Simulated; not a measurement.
# Tb2CuO4, a composed functional: a self-consistent calculation at fixed positions

Program: an electronic-structure code (development build), plane waves with its own PAW datasets. The cell is a known structure type with other elements put in, at an estimated volume. It was generated, and needn't be a real material.

## Input

Lengths are in Å, energies in eV and positions fractional. Keys for the starting density, mixing and convergence are left out.

```yaml
crystal:
  lattice:
    - [0.0, 3.8995907, 0.0]
    - [3.8995907, 0.0, 0.0]
    - [1.94979535, 1.94979535, -6.0226149]
  atoms:
    - { symbol: Tb, position: [0.3518, 0.3518, 0.2964] }
    - { symbol: Tb, position: [0.6482, 0.6482, 0.7036] }
    - { symbol: Cu, position: [0.0, 0.0, 0.0] }
    - { symbol: O, position: [0.5, 0.0, 0.0] }
    - { symbol: O, position: [0.0, 0.5, 0.0] }
    - { symbol: O, position: [0.75, 0.25, 0.5] }
    - { symbol: O, position: [0.25, 0.75, 0.5] }
kpoints:
  mp_grid: { grid: [5, 5, 3], shift: [0.5, 0.5, 0.5] }
magnetization:
  spin_polarized: false
scf:
  occupations: { method: cold, width: 0.0612 }
  lower_state_search: "off"
hamiltonian:
  pseudopotentials: { kind: paw }
  xc: { exchange: { b88: 0.58, rpw86: 0.42 }, correlation: lda }
basis:
  ecutwfc: 420
```

## Result

- Free energy: -29112.2832 eV per cell, -4158.8976 eV per atom (its zero depends on the PAW datasets)
- Energy extrapolated to zero smearing: -29112.2864 eV per cell
- Valence electrons: 81
- k-points at the start of the run: 24
- Spin: not polarised

Electrons near each atom are the smooth valence density's integral over a sphere (radii in Å: Tb 1.40, Cu 1.40, O 0.95). The spheres may overlap, only waves up to 11 Å⁻¹ are summed, and the values aren't ionic charges.

| Atom | Electrons |
|---|---|
| Tb 1 | 16.86 |
| Tb 2 | 16.86 |
| Cu 3 | 19.11 |
| O 4 | 5.68 |
| O 5 | 5.68 |
| O 6 | 5.72 |
| O 7 | 5.72 |

Long-wave Fourier components of the smooth valence density, as the integral over the cell of the density times exp(-iG·r), in electrons:

| h k l | d, Å | Re | Im |
|---|---|---|---|
| 0 0 1 | 6.023 | 8.08 | 0.00 |
| 0 1 0 | 3.710 | -0.26 | 0.00 |
| 0 1 1 | 3.710 | -0.26 | 0.00 |
| 1 0 0 | 3.710 | -0.26 | 0.00 |
| 1 0 1 | 3.710 | -0.26 | 0.00 |
| 0 0 2 | 3.011 | 13.4 | 0.00 |
| 0 1 2 | 2.797 | 34.7 | 0.00 |
| 0 1 -1 | 2.797 | 34.7 | 0.00 |
| 1 0 2 | 2.797 | 34.7 | 0.00 |
| 1 0 -1 | 2.797 | 34.7 | 0.00 |
| 1 1 1 | 2.757 | 18.4 | 0.00 |
| 1 -1 0 | 2.757 | 18.4 | 0.00 |
| 1 1 0 | 2.507 | 7.66 | 0.00 |
| 1 1 2 | 2.507 | 7.66 | 0.00 |

A later search on this cell and these settings reached a state 55 meV per atom lower, so the state above isn't the ground state. Spin polarisation was switched off, and a magnetic state may lie much lower.
